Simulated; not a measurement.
# Ge2N2Br2, PBEsol: a self-consistent calculation at fixed positions

Program: an electronic-structure code (development build), plane waves with its own PAW datasets. The cell is a known structure type with other elements put in, at an estimated volume, with no exact symmetry. It was generated, and needn't be a real material.

## Input

Lengths are in Å, energies in eV and positions fractional. Keys for the starting density, mixing and convergence are left out.

```yaml
crystal:
  lattice:
    - [4.08215468, 0.24647869, -0.01349999]
    - [0.21444131, 3.44163671, 0.05910197]
    - [-0.02853863, 0.14360364, 8.59813993]
  atoms:
    - { symbol: Ge, position: [0.027984, 0.421895, 0.114785] }
    - { symbol: Ge, position: [0.466828, 0.061677, 0.9164] }
    - { symbol: "N", position: [0.023177, 0.02624, 0.940551] }
    - { symbol: "N", position: [0.479769, 0.497757, 0.015552] }
    - { symbol: Br, position: [0.086257, 0.064564, 0.328521] }
    - { symbol: Br, position: [0.496545, 0.495054, 0.688509] }
kpoints:
  mp_grid: { grid: [5, 5, 2], shift: [0.5, 0.5, 0.0] }
magnetization:
  spin_polarized: false
scf:
  occupations: { method: fermi_dirac }
  lower_state_search: "off"
hamiltonian:
  pseudopotentials: { kind: paw }
  xc: pbesol
basis:
  ecutwfc: 420
```

## Result

- Free energy: -14734.5175 eV per cell, -2455.7529 eV per atom (its zero depends on the PAW datasets)
- Energy extrapolated to zero smearing: -14734.5013 eV per cell
- Valence electrons: 52
- k-points at the start of the run: 26
- Spin: not polarised

Electrons near each atom are the smooth valence density's integral over a sphere (radii in Å: Ge 1.40, N 1.02, Br 1.40). The spheres may overlap, only waves up to 11 Å⁻¹ are summed, and the values aren't ionic charges.

| Atom | Electrons |
|---|---|
| Ge 1 | 13.18 |
| Ge 2 | 13.86 |
| N 3 | 4.79 |
| N 4 | 4.91 |
| Br 5 | 6.16 |
| Br 6 | 6.08 |

Long-wave Fourier components of the smooth valence density, as its integral over the cell times exp(-iG·r), in electrons:

| h k l | d, Å | Re | Im |
|---|---|---|---|
| 0 0 1 | 8.594 | 25.1 | -0.41 |
| 0 0 2 | 4.297 | 8.39 | 1.15 |
| 1 0 0 | 4.059 | -0.49 | -7.58 |
| 1 0 -1 | 3.684 | 0.23 | 13.3 |
| 1 0 1 | 3.656 | -3.01 | -19.9 |
| 0 1 0 | 3.421 | -0.01 | -10.9 |
| 0 1 1 | 3.217 | -1.11 | -0.27 |
| 0 1 -1 | 3.141 | 2.89 | -13.0 |
| 1 0 -2 | 2.965 | -4.99 | 9.43 |
| 1 0 2 | 2.936 | -2.17 | -11.7 |
| 0 0 3 | 2.865 | 4.32 | 2.76 |
| 1 1 0 | 2.789 | -7.56 | -3.59 |
| 0 1 2 | 2.723 | 2.58 | 19.1 |
| 1 1 1 | 2.670 | -13.6 | 2.50 |

This state isn't known to be the ground state.
